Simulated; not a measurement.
# B3NaBa3N6, a composed functional: a self-consistent calculation at fixed positions

Program: an electronic-structure code (development build), plane waves with its own PAW datasets. The cell is a crystal's, with a point defect. It was generated, and needn't be a real material.

## Input

Lengths are in Å, energies in eV and positions fractional. Keys for the starting density, mixing and convergence are left out.

```yaml
crystal:
  lattice:
    - [-3.874292, 3.829348, 4.013526]
    - [3.887221, -3.801143, 3.99825]
    - [3.872455, 3.799306, -3.985321]
  atoms:
    - { symbol: B, position: [0.98225, 0.47124, 0.486241] }
    - { symbol: B, position: [0.504112, 0.99744, 0.480291] }
    - { symbol: B, position: [0.477834, 0.488504, 0.000475] }
    - { symbol: Na, position: [0.986045, 0.012453, 0.005555] }
    - { symbol: Ba, position: [0.477161, 0.491452, 0.490547] }
    - { symbol: Ba, position: [0.51695, 0.988392, 0.001276] }
    - { symbol: Ba, position: [0.997553, 0.989079, 0.495128] }
    - { symbol: "N", position: [0.016096, 0.338256, 0.326194] }
    - { symbol: "N", position: [0.337369, 0.008933, 0.332539] }
    - { symbol: "N", position: [0.030288, 0.706719, 0.704665] }
    - { symbol: "N", position: [0.658455, 0.008089, 0.66621] }
    - { symbol: "N", position: [0.330776, 0.316985, 0.009605] }
    - { symbol: "N", position: [0.668178, 0.677128, 0.006721] }
kpoints:
  mp_grid: { grid: [3, 3, 4], shift: [0.5, 0.5, 0.0] }
magnetization:
  spin_polarized: false
scf:
  occupations: { method: fermi_dirac }
  lower_state_search: "off"
hamiltonian:
  pseudopotentials: { kind: paw }
  xc: { exchange: r2scan, correlation: pbesol }
total_charge: -1
basis:
  ecutwfc: 500
```

## Result

- Free energy: -22203.9285 eV per cell, -1707.9945 eV per atom (its zero depends on the PAW datasets)
- Energy extrapolated to zero smearing: -22203.8378 eV per cell
- Valence electrons: 79
- k-points at the start of the run: 19
- Spin: not polarised

Electrons near each atom are the smooth valence density's integral over a sphere (radii in Å: B 1.15, Na 1.40, Ba 1.40, N 1.02). The spheres may overlap, only waves up to 11 Å⁻¹ are summed, and the values aren't ionic charges.

| Atom | Electrons |
|---|---|
| B 1 | 3.90 |
| B 2 | 5.07 |
| B 3 | 4.02 |
| Na 4 | 8.38 |
| Ba 5 | 7.43 |
| Ba 6 | 7.46 |
| Ba 7 | 7.42 |
| N 8 | 5.17 |
| N 9 | 5.20 |
| N 10 | 4.78 |
| N 11 | 5.17 |
| N 12 | 5.12 |
| N 13 | 4.93 |

Long-wave Fourier components of the smooth valence density, as its integral over the cell times exp(-iG·r), in electrons:

| h k l | d, Å | Re | Im |
|---|---|---|---|
| 0 1 0 | 5.583 | 14.3 | -0.56 |
| 1 0 -1 | 5.565 | -0.08 | 1.64 |
| 1 0 0 | 5.545 | -1.34 | -0.89 |
| 0 1 -1 | 5.505 | 13.3 | -0.21 |
| 1 -1 0 | 5.441 | 12.7 | 2.68 |
| 0 0 1 | 5.439 | 0.32 | -1.55 |
| 1 1 -1 | 4.006 | 8.86 | -2.40 |
| 1 -1 -1 | 3.880 | 8.42 | 2.44 |
| 1 -1 1 | 3.814 | 10.1 | -0.16 |
| 1 1 0 | 3.237 | -1.90 | 1.99 |
| 2 0 -1 | 3.230 | -10.3 | 0.59 |
| 0 2 -1 | 3.221 | -10.2 | -0.31 |
| 1 1 -2 | 3.214 | -1.63 | 1.47 |
| 0 1 1 | 3.182 | -3.02 | 1.09 |

This state isn't known to be the ground state.
